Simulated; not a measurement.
# Cl2Co, HSE06: a self-consistent calculation at fixed positions

Program: an electronic-structure code (development build), plane waves with its own PAW datasets. The cell is a known structure type with other elements put in, at an estimated volume. It was generated, and needn't be a real material.

## Input

Lengths are in Å, energies in eV and positions fractional. Keys for the starting density, mixing and convergence are left out.

```yaml
crystal:
  lattice:
    - [1.7783757, 3.0802364, 0.0]
    - [-1.7783757, 3.0802364, 0.0]
    - [0.0, -2.05348721, 5.8009479]
  atoms:
    - { symbol: Cl, position: [0.273, 0.273, 0.819] }
    - { symbol: Cl, position: [0.727, 0.727, 0.181] }
    - { symbol: Co, position: [0.0, 0.0, 0.0], spin: 3.0 }
kpoints:
  mp_grid: { grid: [4, 4, 2], shift: [0, 0, 0] }
magnetization:
  spin_polarized: true
scf:
  occupations: { method: cold, width: 0.0626 }
hamiltonian:
  pseudopotentials: { kind: paw }
  xc: hse06
basis:
  ecutwfc: 420
```

## Result

The hybrid ran on the mesh above. Its free energy and density were then corrected to a 6×6×3 mesh, by adding the change that a PBE run showed between the two meshes.

- Free energy: -7287.4595 eV per cell, -2429.1532 eV per atom (its zero depends on the PAW datasets)
- Valence electrons: 31
- k-points at the start of the run: 14
- Spin: collinear
- Total spin moment of the cell: about 3.0 μB

Electrons near each atom are the smooth valence density's integral over a sphere (radii in Å: Cl 1.28, Co 1.39). The spheres may overlap, only waves up to 11 Å⁻¹ are summed, and the values aren't ionic charges. The spin moments are the program's own, from other spheres that don't overlap.

| Atom | Electrons | Spin moment, μB |
|---|---|---|
| Cl 1 | 6.42 | 0.13 |
| Cl 2 | 6.42 | 0.13 |
| Co 3 | 16.64 | 2.59 |

Long-wave Fourier components of the smooth valence density, as its integral over the cell times exp(-iG·r), in electrons:

| h k l | d, Å | Re | Im |
|---|---|---|---|
| 0 0 1 | 5.801 | 20.2 | 0.00 |
| 0 1 0 | 3.033 | 11.5 | 0.00 |
| 1 0 0 | 3.033 | 11.5 | 0.00 |
| 1 1 -1 | 3.033 | 11.5 | 0.00 |
| 0 1 -1 | 2.904 | 5.77 | 0.00 |
| 1 0 -1 | 2.904 | 5.77 | 0.00 |
| 1 1 0 | 2.904 | 5.78 | 0.00 |
| 0 0 2 | 2.901 | 8.09 | 0.00 |
| 0 1 1 | 2.514 | 15.7 | 0.00 |
| 1 0 1 | 2.514 | 15.7 | 0.00 |
| 1 1 -2 | 2.514 | 15.7 | 0.00 |
| 0 1 -2 | 2.307 | 7.83 | 0.00 |
| 1 0 -2 | 2.307 | 7.83 | 0.00 |
| 1 1 1 | 2.307 | 7.83 | 0.00 |

This state isn't known to be the ground state.
